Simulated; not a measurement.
# Ni4Zr4Ge4, r2SCAN: a self-consistent calculation at fixed positions

Program: an electronic-structure code (development build), plane waves with its own PAW datasets. The cell is a known structure type with other elements put in, at an estimated volume. It was generated, and needn't be a real material.

## Input

Lengths are in Å, energies in eV and positions fractional. Keys for the starting density, mixing and convergence are left out.

```yaml
crystal:
  lattice:
    - [6.51959, 0.0, 0.0]
    - [0.0, 3.892503, 0.0]
    - [0.0, 0.0, 7.505347]
  atoms:
    - { symbol: Ni, position: [0.14473, 0.25, 0.06331] }
    - { symbol: Ni, position: [0.35527, 0.75, 0.56331] }
    - { symbol: Ni, position: [0.64473, 0.25, 0.43669] }
    - { symbol: Ni, position: [0.85527, 0.75, 0.93669] }
    - { symbol: Zr, position: [0.02709, 0.25, 0.68275] }
    - { symbol: Zr, position: [0.47291, 0.75, 0.18275] }
    - { symbol: Zr, position: [0.52709, 0.25, 0.81725] }
    - { symbol: Zr, position: [0.97291, 0.75, 0.31725] }
    - { symbol: Ge, position: [0.25502, 0.25, 0.3786] }
    - { symbol: Ge, position: [0.24498, 0.75, 0.8786] }
    - { symbol: Ge, position: [0.75502, 0.25, 0.1214] }
    - { symbol: Ge, position: [0.74498, 0.75, 0.6214] }
kpoints:
  mp_grid: { grid: [3, 5, 3], shift: [0.5, 0.0, 0.5] }
magnetization:
  spin_polarized: false
scf:
  occupations: { method: cold, width: 0.1368 }
  lower_state_search: "off"
hamiltonian:
  pseudopotentials: { kind: paw }
  xc: r2scan
basis:
  ecutwfc: 500
```

## Result

- Free energy: -57382.4097 eV per cell, -4781.8675 eV per atom (its zero depends on the PAW datasets)
- Energy extrapolated to zero smearing: -57382.4139 eV per cell
- Valence electrons: 176
- k-points at the start of the run: 12
- Spin: not polarised

Electrons near each atom are the smooth valence density's integral over a sphere (radii in Å: Ni 1.38, Zr 1.40, Ge 1.40). The spheres may overlap, only waves up to 11 Å⁻¹ are summed, and the values aren't ionic charges.

| Atom | Electrons |
|---|---|
| Ni 1 | 17.76 |
| Ni 2 | 17.76 |
| Ni 3 | 17.76 |
| Ni 4 | 17.76 |
| Zr 5 | 10.03 |
| Zr 6 | 10.03 |
| Zr 7 | 10.03 |
| Zr 8 | 10.03 |
| Ge 9 | 13.46 |
| Ge 10 | 13.46 |
| Ge 11 | 13.46 |
| Ge 12 | 13.46 |

Long-wave Fourier components of the smooth valence density, as its integral over the cell times exp(-iG·r), in electrons:

| h k l | d, Å | Re | Im |
|---|---|---|---|
| 1 0 1 | 4.922 | 23.0 | 0.00 |
| 1 0 -1 | 4.922 | 23.0 | 0.00 |
| 0 0 2 | 3.753 | 24.3 | 0.00 |
| 0 1 1 | 3.455 | -26.5 | 0.00 |
| 0 1 -1 | 3.455 | 26.5 | 0.00 |
| 2 0 0 | 3.260 | -30.2 | 0.00 |
| 1 0 2 | 3.252 | 5.40 | 0.00 |
| 1 0 -2 | 3.252 | -5.40 | 0.00 |
| 1 1 1 | 3.053 | -10.1 | 0.00 |
| 1 1 -1 | 3.053 | -10.1 | 0.00 |
| 1 -1 1 | 3.053 | 10.1 | 0.00 |
| 1 -1 -1 | 3.053 | 10.1 | 0.00 |
| 2 0 1 | 2.990 | -11.7 | 0.00 |
| 2 0 -1 | 2.990 | 11.7 | 0.00 |

This state isn't known to be the ground state.
